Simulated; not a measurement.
# Se2Au2, PBE: a self-consistent calculation at fixed positions

Program: an electronic-structure code (development build), plane waves with its own PAW datasets. The cell is disordered. It was generated, and needn't be a real material.

## Input

Lengths are in Å, energies in eV and positions fractional. Keys for the starting density, mixing and convergence are left out.

```yaml
crystal:
  lattice:
    - [4.765321, 0.667153, 0.021653]
    - [1.244975, 4.149384, -0.907849]
    - [-0.631261, 0.795323, 4.487807]
  atoms:
    - { symbol: Se, position: [0.49741, 0.963259, 0.109259] }
    - { symbol: Se, position: [0.641885, 0.145411, 0.641648] }
    - { symbol: Au, position: [0.256518, 0.794794, 0.572012] }
    - { symbol: Au, position: [0.882777, 0.313876, 0.178894] }
kpoints:
  mp_grid: { grid: [4, 5, 4], shift: [0.5, 0.0, 0.0] }
magnetization:
  spin_polarized: false
scf:
  occupations: { method: fermi_dirac }
  lower_state_search: "off"
hamiltonian:
  pseudopotentials: { kind: paw }
  xc: pbe
basis:
  ecutwfc: 420
```

## Result

- Free energy: -37235.3690 eV per cell, -9308.8422 eV per atom (its zero depends on the PAW datasets)
- Energy extrapolated to zero smearing: -37235.3455 eV per cell
- Valence electrons: 70
- k-points at the start of the run: 40
- Spin: not polarised

Electrons near each atom are the smooth valence density's integral over a sphere (radii in Å: Se 1.40, Au 1.40). The spheres may overlap, only waves up to 11 Å⁻¹ are summed, and the values aren't ionic charges.

| Atom | Electrons |
|---|---|
| Se 1 | 14.96 |
| Se 2 | 14.96 |
| Au 3 | 17.74 |
| Au 4 | 17.74 |

Long-wave Fourier components of the smooth valence density, as the integral over the cell of the density times exp(-iG·r), in electrons:

| h k l | d, Å | Re | Im |
|---|---|---|---|
| 0 0 1 | 4.572 | -5.21 | -5.17 |
| 1 0 0 | 4.378 | -10.7 | 5.02 |
| 0 1 0 | 4.039 | 18.3 | -6.51 |
| 1 1 0 | 3.838 | 8.73 | -8.62 |
| 1 0 -1 | 3.303 | -5.96 | 16.3 |
| 1 1 -1 | 3.109 | 0.19 | -20.5 |
| 0 1 -1 | 3.083 | 5.66 | -11.8 |
| 1 0 1 | 3.038 | 5.76 | 2.07 |
| 0 1 1 | 2.974 | -7.26 | -3.43 |
| 1 1 1 | 2.795 | -34.2 | -0.12 |
| 1 -1 0 | 2.508 | -37.1 | 3.58 |
| 2 1 0 | 2.365 | 5.32 | -14.4 |
| 0 0 2 | 2.286 | -0.18 | -31.0 |
| 1 -1 -1 | 2.223 | -2.40 | 2.89 |

This state isn't known to be the ground state.
